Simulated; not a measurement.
# Nd2Cu2Si2, PBE: a self-consistent calculation at fixed positions

Program: an electronic-structure code (development build), plane waves with its own PAW datasets. The cell is strained, with displaced atoms. It was generated, and needn't be a real material.

## Input

Lengths are in Å, energies in eV and positions fractional. Keys for the starting density, mixing and convergence are left out.

```yaml
crystal:
  lattice:
    - [4.305268, 0.030661, 0.029772]
    - [-2.12608, 3.668629, -0.034526]
    - [0.055315, -0.042136, 7.923657]
  atoms:
    - { symbol: Nd, position: [0.991489, 0.001601, 0.996161] }
    - { symbol: Nd, position: [0.993257, 0.96802, 0.483141] }
    - { symbol: Cu, position: [0.326925, 0.655174, 0.245517] }
    - { symbol: Cu, position: [0.661119, 0.321739, 0.750825] }
    - { symbol: Si, position: [0.339397, 0.67327, 0.741401] }
    - { symbol: Si, position: [0.650494, 0.34618, 0.263664] }
kpoints:
  mp_grid: { grid: [5, 5, 3], shift: [0.5, 0.0, 0.5] }
magnetization:
  spin_polarized: false
scf:
  occupations: { method: fermi_dirac }
  lower_state_search: "off"
hamiltonian:
  pseudopotentials: { kind: paw }
  xc: pbe
basis:
  ecutwfc: 420
```

## Result

- Free energy: -29184.0330 eV per cell, -4864.0055 eV per atom (its zero depends on the PAW datasets)
- Energy extrapolated to zero smearing: -29183.4021 eV per cell
- Valence electrons: 74
- k-points at the start of the run: 38
- Spin: not polarised

Electrons near each atom are the smooth valence density's integral over a sphere (radii in Å: Nd 1.40, Cu 1.40, Si 1.40). The spheres may overlap, only waves up to 11 Å⁻¹ are summed, and the values aren't ionic charges.

| Atom | Electrons |
|---|---|
| Nd 1 | 11.50 |
| Nd 2 | 11.53 |
| Cu 3 | 18.63 |
| Cu 4 | 18.59 |
| Si 5 | 3.33 |
| Si 6 | 3.41 |

Long-wave Fourier components of the smooth valence density, as its integral over the cell times exp(-iG·r), in electrons:

| h k l | d, Å | Re | Im |
|---|---|---|---|
| 0 0 1 | 7.923 | 0.18 | -0.98 |
| 0 0 2 | 3.961 | -19.0 | 1.69 |
| 1 0 0 | 3.740 | -1.33 | 0.14 |
| 1 -1 0 | 3.693 | -1.13 | -0.39 |
| 0 1 0 | 3.683 | -1.44 | 0.54 |
| 1 0 1 | 3.391 | -24.1 | -1.82 |
| 1 0 -1 | 3.374 | 23.9 | 1.26 |
| 1 -1 1 | 3.370 | 23.5 | 0.22 |
| 0 1 -1 | 3.354 | -24.0 | -2.72 |
| 0 1 1 | 3.326 | 24.0 | 0.27 |
| 1 -1 -1 | 3.325 | -23.6 | 3.78 |
| 1 0 2 | 2.729 | 24.9 | 2.79 |
| 1 -1 2 | 2.725 | 27.0 | 0.84 |
| 0 1 -2 | 2.712 | 24.9 | 0.26 |

This state isn't known to be the ground state.
